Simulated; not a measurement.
# PbNiCa3, HSE06: a self-consistent calculation at fixed positions

Program: an electronic-structure code (development build), plane waves with its own PAW datasets. The cell is a known structure type with other elements put in, at an estimated volume. It was generated, and needn't be a real material.

## Input

Lengths are in Å, energies in eV and positions fractional. Keys for the starting density, mixing and convergence are left out.

```yaml
crystal:
  lattice:
    - [5.049428, 0.0, 0.0]
    - [0.0, 5.049428, 0.0]
    - [0.0, 0.0, 5.049428]
  atoms:
    - { symbol: Pb, position: [0.5, 0.5, 0.5] }
    - { symbol: Ni, position: [0.0, 0.0, 0.0], spin: 2.0 }
    - { symbol: Ca, position: [0.0, 0.5, 0.5] }
    - { symbol: Ca, position: [0.5, 0.0, 0.5] }
    - { symbol: Ca, position: [0.5, 0.5, 0.0] }
kpoints:
  mp_grid: { grid: [4, 4, 4], shift: [0, 0, 0] }
magnetization:
  spin_polarized: true
scf:
  occupations: { method: fermi_dirac }
hamiltonian:
  pseudopotentials: { kind: paw }
  xc: hse06
basis:
  ecutwfc: 420
```

## Result

- Free energy: -23194.4650 eV per cell, -4638.8930 eV per atom (its zero depends on the PAW datasets)
- Energy extrapolated to zero smearing: -23194.4210 eV per cell
- Valence electrons: 62
- k-points at the start of the run: 10
- Spin: collinear
- Total spin moment of the cell: about 1.2 μB

Electrons near each atom are the smooth valence density's integral over a sphere (radii in Å: Pb 1.40, Ni 1.38, Ca 1.40). The spheres may overlap, only waves up to 11 Å⁻¹ are summed, and the values aren't ionic charges. The spin moments are the program's own, from other spheres that don't overlap.

| Atom | Electrons | Spin moment, μB |
|---|---|---|
| Pb 1 | 12.99 | 0.01 |
| Ni 2 | 17.04 | 1.08 |
| Ca 3 | 8.77 | 0.01 |
| Ca 4 | 8.77 | 0.01 |
| Ca 5 | 8.77 | 0.01 |

Long-wave Fourier components of the smooth valence density, as its integral over the cell times exp(-iG·r), in electrons:

| h k l | d, Å | Re | Im |
|---|---|---|---|
| 0 0 1 | 5.049 | -2.81 | 0.00 |
| 0 1 0 | 5.049 | -2.81 | 0.00 |
| 1 0 0 | 5.049 | -2.81 | 0.00 |
| 0 1 1 | 3.571 | 17.3 | 0.00 |
| 0 1 -1 | 3.571 | 17.3 | 0.00 |
| 1 0 1 | 3.571 | 17.3 | 0.00 |
| 1 0 -1 | 3.571 | 17.3 | 0.00 |
| 1 1 0 | 3.571 | 17.3 | 0.00 |
| 1 -1 0 | 3.571 | 17.3 | 0.00 |
| 1 1 1 | 2.915 | 22.5 | 0.00 |
| 1 1 -1 | 2.915 | 22.6 | 0.00 |
| 1 -1 1 | 2.915 | 22.5 | 0.00 |
| 1 -1 -1 | 2.915 | 22.5 | 0.00 |
| 0 0 2 | 2.525 | 32.7 | 0.00 |

This state isn't known to be the ground state.
